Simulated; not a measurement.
# InSiTe3, r2SCAN: a self-consistent calculation at fixed positions

Program: an electronic-structure code (development build), plane waves with its own PAW datasets. The cell is strained, with displaced atoms. It was generated, and needn't be a real material.

## Input

Lengths are in Å, energies in eV and positions fractional. Keys for the starting density, mixing and convergence are left out.

```yaml
crystal:
  lattice:
    - [3.541108, 6.131932, 0.001989]
    - [-3.479786, 6.096527, 0.025674]
    - [-0.023883, 0.016105, 7.127157]
  atoms:
    - { symbol: In, position: [0.292711, 0.342682, 0.536046] }
    - { symbol: Si, position: [0.979082, 0.994856, 0.358449] }
    - { symbol: Te, position: [0.018048, 0.636421, 0.229504] }
    - { symbol: Te, position: [0.381746, 0.941518, 0.235502] }
    - { symbol: Te, position: [0.647376, 0.355803, 0.212259] }
kpoints:
  mp_grid: { grid: [3, 3, 3], shift: [0.0, 0.5, 0.5] }
magnetization:
  spin_polarized: false
scf:
  occupations: { method: fermi_dirac }
  lower_state_search: "off"
hamiltonian:
  pseudopotentials: { kind: paw }
  xc: r2scan
basis:
  ecutwfc: 500
```

## Result

- Free energy: -27232.9721 eV per cell, -5446.5944 eV per atom (its zero depends on the PAW datasets)
- Energy extrapolated to zero smearing: -27232.8797 eV per cell
- Valence electrons: 65
- k-points at the start of the run: 14
- Spin: not polarised

Electrons near each atom are the smooth valence density's integral over a sphere (radii in Å: In 1.40, Si 1.40, Te 1.40). The spheres may overlap, only waves up to 11 Å⁻¹ are summed, and the values aren't ionic charges.

| Atom | Electrons |
|---|---|
| In 1 | 11.26 |
| Si 2 | 2.93 |
| Te 3 | 14.03 |
| Te 4 | 13.91 |
| Te 5 | 13.94 |

Long-wave Fourier components of the smooth valence density, as the integral over the cell of the density times exp(-iG·r), in electrons:

| h k l | d, Å | Re | Im |
|---|---|---|---|
| 0 0 1 | 7.127 | -6.60 | -42.2 |
| 1 0 0 | 6.115 | -4.92 | -10.1 |
| 1 1 0 | 6.114 | -4.63 | 7.48 |
| 0 1 0 | 6.062 | -7.85 | -4.60 |
| 1 1 1 | 4.651 | 4.05 | -10.1 |
| 1 0 -1 | 4.649 | -1.98 | 8.76 |
| 0 1 1 | 4.636 | 8.44 | 8.34 |
| 1 0 1 | 4.633 | 2.58 | 12.3 |
| 1 1 -1 | 4.630 | 9.14 | -4.43 |
| 0 1 -1 | 4.599 | -3.97 | 6.26 |
| 0 0 2 | 3.563 | -22.9 | -11.7 |
| 2 1 0 | 3.541 | -5.03 | 32.5 |
| 1 -1 0 | 3.510 | -10.8 | -18.6 |
| 1 2 0 | 3.510 | -0.50 | -27.6 |

This state isn't known to be the ground state.
